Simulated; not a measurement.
# Th6Ge4, PBE: a self-consistent calculation at fixed positions

Program: an electronic-structure code (development build), plane waves with its own PAW datasets. The cell is a known structure type with other elements put in, at an estimated volume, with no exact symmetry. It was generated, and needn't be a real material.

## Input

Lengths are in Å, energies in eV and positions fractional. Keys for the starting density, mixing and convergence are left out.

```yaml
crystal:
  lattice:
    - [8.09384315, 0.01413615, 0.05185961]
    - [0.01413615, 7.96512068, -0.01458041]
    - [0.02735539, -0.00769136, 4.38874984]
  atoms:
    - { symbol: Th, position: [0.00537, 0.998524, 0.009307] }
    - { symbol: Th, position: [0.519522, 0.464411, 0.993087] }
    - { symbol: Th, position: [0.173367, 0.685564, 0.519163] }
    - { symbol: Th, position: [0.326636, 0.179785, 0.460993] }
    - { symbol: Th, position: [0.803751, 0.288426, 0.522568] }
    - { symbol: Th, position: [0.672828, 0.797802, 0.562764] }
    - { symbol: Ge, position: [0.378397, 0.923452, 0.976832] }
    - { symbol: Ge, position: [0.09822, 0.376446, 0.007119] }
    - { symbol: Ge, position: [0.620148, 0.109271, 0.020742] }
    - { symbol: Ge, position: [0.900566, 0.627939, 0.975248] }
kpoints:
  mp_grid: { grid: [3, 3, 4], shift: [0.5, 0.5, 0.5] }
magnetization:
  spin_polarized: false
scf:
  occupations: { method: gaussian, width: 0.0404 }
hamiltonian:
  pseudopotentials: { kind: paw }
  xc: pbe
basis:
  ecutwfc: 420
```

## Result

- Free energy: -96587.0046 eV per cell, -9658.7005 eV per atom (its zero depends on the PAW datasets)
- Energy extrapolated to zero smearing: -96587.0009 eV per cell
- Valence electrons: 128
- k-points at the start of the run: 18
- Spin: not polarised

Electrons near each atom are the smooth valence density's integral over a sphere (radii in Å: Th 1.40, Ge 1.40). The spheres may overlap, only waves up to 11 Å⁻¹ are summed, and the values aren't ionic charges.

| Atom | Electrons |
|---|---|
| Th 1 | 8.60 |
| Th 2 | 8.57 |
| Th 3 | 8.47 |
| Th 4 | 8.56 |
| Th 5 | 8.57 |
| Th 6 | 8.49 |
| Ge 7 | 13.10 |
| Ge 8 | 12.98 |
| Ge 9 | 13.19 |
| Ge 10 | 13.06 |

Long-wave Fourier components of the smooth valence density, as its integral over the cell times exp(-iG·r), in electrons:

| h k l | d, Å | Re | Im |
|---|---|---|---|
| 1 0 0 | 8.093 | 1.04 | 1.48 |
| 0 1 0 | 7.965 | 4.50 | -4.19 |
| 1 1 0 | 5.687 | -17.4 | 2.18 |
| 1 -1 0 | 5.667 | -17.6 | -6.63 |
| 0 0 1 | 4.388 | 33.2 | 4.15 |
| 2 0 0 | 4.047 | 5.22 | -3.08 |
| 0 2 0 | 3.982 | 1.48 | -1.82 |
| 1 0 1 | 3.878 | -0.13 | 0.86 |
| 0 1 -1 | 3.850 | 9.00 | -1.14 |
| 0 1 1 | 3.838 | -3.92 | -4.23 |
| 1 0 -1 | 3.837 | 5.22 | -0.12 |
| 2 1 0 | 3.613 | -15.0 | 3.63 |
| 2 -1 0 | 3.603 | 7.60 | 4.03 |
| 1 2 0 | 3.578 | 8.48 | -6.08 |

This state isn't known to be the ground state.
